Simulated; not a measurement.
# NiMn, PBE0: a self-consistent calculation at fixed positions

Program: an electronic-structure code (development build), plane waves with its own PAW datasets. The cell is strained, with displaced atoms. It was generated, and needn't be a real material.

## Input

Lengths are in Å, energies in eV and positions fractional. Keys for the starting density, mixing and convergence are left out.

```yaml
crystal:
  lattice:
    - [2.520433, 0.00642, 0.085545]
    - [0.00642, 2.643522, -0.068727]
    - [0.114388, -0.091899, 3.457759]
  atoms:
    - { symbol: Ni, position: [0.604519, 0.478147, 0.445066], spin: 2.0 }
    - { symbol: Mn, position: [0.994033, 0.001688, 0.979902], spin: 4.5 }
kpoints:
  mp_grid: { grid: [7, 7, 5], shift: [0, 0, 0] }
magnetization:
  spin_polarized: true
scf:
  occupations: { method: fermi_dirac }
hamiltonian:
  pseudopotentials: { kind: paw }
  xc: pbe0
basis:
  ecutwfc: 420
```

## Result

- Free energy: -9735.8562 eV per cell, -4867.9281 eV per atom (its zero depends on the PAW datasets)
- Energy extrapolated to zero smearing: -9735.8541 eV per cell
- Valence electrons: 33
- k-points at the start of the run: 123
- Spin: collinear
- Total spin moment of the cell: about 4.6 μB

Electrons near each atom are the smooth valence density's integral over a sphere (radii in Å: Ni 1.38, Mn 1.40). The spheres may overlap, only waves up to 11 Å⁻¹ are summed, and the values aren't ionic charges. The spin moments are the program's own, from other spheres that don't overlap.

| Atom | Electrons | Spin moment, μB |
|---|---|---|
| Ni 1 | 18.17 | 0.87 |
| Mn 2 | 14.80 | 3.62 |

Long-wave Fourier components of the smooth valence density, as the integral over the cell of the density times exp(-iG·r), in electrons:

| h k l | d, Å | Re | Im |
|---|---|---|---|
| 0 0 1 | 3.448 | -2.54 | -3.53 |
| 0 1 0 | 2.641 | -3.13 | -1.86 |
| 1 0 0 | 2.516 | -0.60 | 7.93 |
| 0 1 -1 | 2.152 | 18.8 | -3.40 |
| 1 0 1 | 2.101 | 18.1 | -2.04 |
| 0 1 1 | 2.045 | 17.0 | 5.84 |
| 1 0 -1 | 1.970 | 12.9 | -9.37 |
| 1 1 0 | 1.829 | 15.2 | -4.63 |
| 1 -1 0 | 1.815 | 13.5 | -6.55 |
| 0 0 2 | 1.724 | 13.2 | 7.40 |
| 1 -1 1 | 1.665 | -1.92 | 4.90 |
| 1 1 1 | 1.624 | -2.61 | 2.39 |
| 1 1 -1 | 1.607 | 0.29 | 5.88 |
| 1 -1 -1 | 1.553 | 2.10 | 6.96 |

This state isn't known to be the ground state.
